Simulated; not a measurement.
# MgBrClO2H4, r2SCAN: a self-consistent calculation at fixed positions

Program: an electronic-structure code (development build), plane waves with its own PAW datasets. The cell is a crystal's, with a point defect. It was generated, and needn't be a real material.

## Input

Lengths are in Å, energies in eV and positions fractional. Keys for the starting density, mixing and convergence are left out.

```yaml
crystal:
  lattice:
    - [3.709716, 4.338817, 0.011326]
    - [3.794137, -4.411957, 0.044841]
    - [0.522913, 0.008748, -3.682676]
  atoms:
    - { symbol: Mg, position: [0.999142, 0.998385, 0.009498] }
    - { symbol: Br, position: [0.237398, 0.232986, 0.433635] }
    - { symbol: Cl, position: [0.764675, 0.762517, 0.552522] }
    - { symbol: O, position: [0.237647, 0.767786, 0.996733] }
    - { symbol: O, position: [0.760339, 0.233618, 0.985923] }
    - { symbol: H, position: [0.413809, 0.801517, 0.96773] }
    - { symbol: H, position: [0.197743, 0.595206, 0.037569] }
    - { symbol: H, position: [0.590882, 0.194533, 0.015602] }
    - { symbol: H, position: [0.808196, 0.413902, 0.976057] }
kpoints:
  mp_grid: { grid: [3, 3, 5], shift: [0.5, 0.0, 0.5] }
magnetization:
  spin_polarized: false
scf:
  occupations: { method: fermi_dirac }
  lower_state_search: "off"
hamiltonian:
  pseudopotentials: { kind: paw }
  xc: r2scan
total_charge: 1
basis:
  ecutwfc: 500
```

## Result

- Free energy: -7010.8821 eV per cell, -778.9869 eV per atom (its zero depends on the PAW datasets)
- Energy extrapolated to zero smearing: -7010.7756 eV per cell
- Valence electrons: 39
- k-points at the start of the run: 23
- Spin: not polarised

Electrons near each atom are the smooth valence density's integral over a sphere (radii in Å: Mg 1.40, Br 1.40, Cl 1.28, O 0.95, H 0.66). The spheres may overlap, only waves up to 11 Å⁻¹ are summed, and the values aren't ionic charges.

| Atom | Electrons |
|---|---|
| Mg 1 | 9.14 |
| Br 2 | 5.95 |
| Cl 3 | 6.09 |
| O 4 | 5.96 |
| O 5 | 5.94 |
| H 6 | 0.97 |
| H 7 | 0.97 |
| H 8 | 1.07 |
| H 9 | 0.85 |

Long-wave Fourier components of the smooth valence density, as its integral over the cell times exp(-iG·r), in electrons:

| h k l | d, Å | Re | Im |
|---|---|---|---|
| 0 1 0 | 5.724 | 10.1 | 0.50 |
| 1 0 0 | 5.610 | 9.63 | 0.42 |
| 1 -1 0 | 4.375 | 5.18 | -0.33 |
| 1 1 0 | 3.718 | 10.2 | 0.15 |
| 0 0 1 | 3.686 | 11.9 | -0.04 |
| 0 1 1 | 3.247 | 4.89 | -1.02 |
| 1 0 1 | 3.241 | 3.86 | -1.13 |
| 0 1 -1 | 2.970 | 8.92 | -0.26 |
| 1 0 -1 | 2.942 | 9.21 | -0.26 |
| 0 2 0 | 2.862 | -7.82 | 0.11 |
| 1 -1 1 | 2.829 | -8.24 | -0.89 |
| 1 1 1 | 2.812 | 20.9 | 0.05 |
| 1 -1 -1 | 2.809 | -8.06 | 0.85 |
| 2 0 0 | 2.805 | -7.64 | 0.13 |

This state isn't known to be the ground state.
